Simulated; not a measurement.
# Cs2S4Ag6, a composed functional: a self-consistent calculation at fixed positions

Program: an electronic-structure code (development build), plane waves with its own PAW datasets. The cell matches entry 1509993 of the Crystallography Open Database, at 1.002 times its volume per atom.

## Input

Lengths are in Å, energies in eV and positions fractional. Keys for the starting density, mixing and convergence are left out.

```yaml
crystal:
  lattice:
    - [0.0, 4.327368, 0.0]
    - [8.091927, -2.163684, 0.0]
    - [3.510691, 0.0, -8.270655]
  atoms:
    - { symbol: Cs, position: [0.1356, 0.2712, 0.9572] }
    - { symbol: Cs, position: [0.8644, 0.7288, 0.0428] }
    - { symbol: S, position: [0.1924, 0.3848, 0.3167] }
    - { symbol: S, position: [0.8076, 0.6152, 0.6833] }
    - { symbol: Ag, position: [0.5954, 0.1908, 0.3527] }
    - { symbol: Ag, position: [0.4046, 0.8092, 0.6473] }
    - { symbol: Ag, position: [0.6886, 0.3772, 0.5752] }
    - { symbol: Ag, position: [0.3114, 0.6228, 0.4248] }
    - { symbol: Ag, position: [0.0564, 0.1128, 0.6028] }
    - { symbol: Ag, position: [0.9436, 0.8872, 0.3972] }
    - { symbol: S, position: [0.5215, 0.043, 0.7658] }
    - { symbol: S, position: [0.4785, 0.957, 0.2342] }
kpoints:
  mp_grid: { grid: [4, 3, 2], shift: [0.0, 0.0, 0.0] }
magnetization:
  spin_polarized: false
scf:
  occupations: { method: fermi_dirac }
  lower_state_search: "off"
hamiltonian:
  pseudopotentials: { kind: paw }
  xc: { exchange: slater, correlation: vwn5 }
basis:
  ecutwfc: 420
```

## Result

- Free energy: -59246.3922 eV per cell, -4937.1993 eV per atom (its zero depends on the PAW datasets)
- Energy extrapolated to zero smearing: -59246.3809 eV per cell
- Valence electrons: 156
- k-points at the start of the run: 14
- Spin: not polarised

Electrons near each atom are the smooth valence density's integral over a sphere (radii in Å: Cs 1.40, S 1.32, Ag 1.40). The spheres may overlap, only waves up to 11 Å⁻¹ are summed, and the values aren't ionic charges.

| Atom | Electrons |
|---|---|
| Cs 1 | 6.67 |
| Cs 2 | 6.67 |
| S 3 | 5.24 |
| S 4 | 5.24 |
| Ag 5 | 18.06 |
| Ag 6 | 18.06 |
| Ag 7 | 18.07 |
| Ag 8 | 18.07 |
| Ag 9 | 18.08 |
| Ag 10 | 18.08 |
| S 11 | 5.29 |
| S 12 | 5.29 |

Long-wave Fourier components of the smooth valence density, as its integral over the cell times exp(-iG·r), in electrons:

| h k l | d, Å | Re | Im |
|---|---|---|---|
| 0 0 1 | 8.271 | -70.7 | 0.00 |
| 0 1 0 | 7.449 | 14.7 | 0.00 |
| 0 1 1 | 7.079 | -5.14 | 0.00 |
| 0 1 -1 | 4.697 | -2.59 | 0.00 |
| 0 1 2 | 4.422 | -13.8 | 0.00 |
| 1 0 0 | 4.156 | -6.63 | 0.00 |
| 1 -1 0 | 4.156 | -6.63 | 0.00 |
| 0 0 2 | 4.135 | 12.8 | 0.00 |
| 0 2 1 | 4.037 | -1.42 | 0.00 |
| 1 0 1 | 3.887 | 7.78 | 0.00 |
| 1 -1 -1 | 3.887 | 7.78 | 0.00 |
| 0 2 0 | 3.724 | -17.2 | 0.00 |
| 1 0 -1 | 3.561 | 4.11 | 0.00 |
| 1 -1 1 | 3.561 | 4.11 | 0.00 |

This state isn't known to be the ground state.
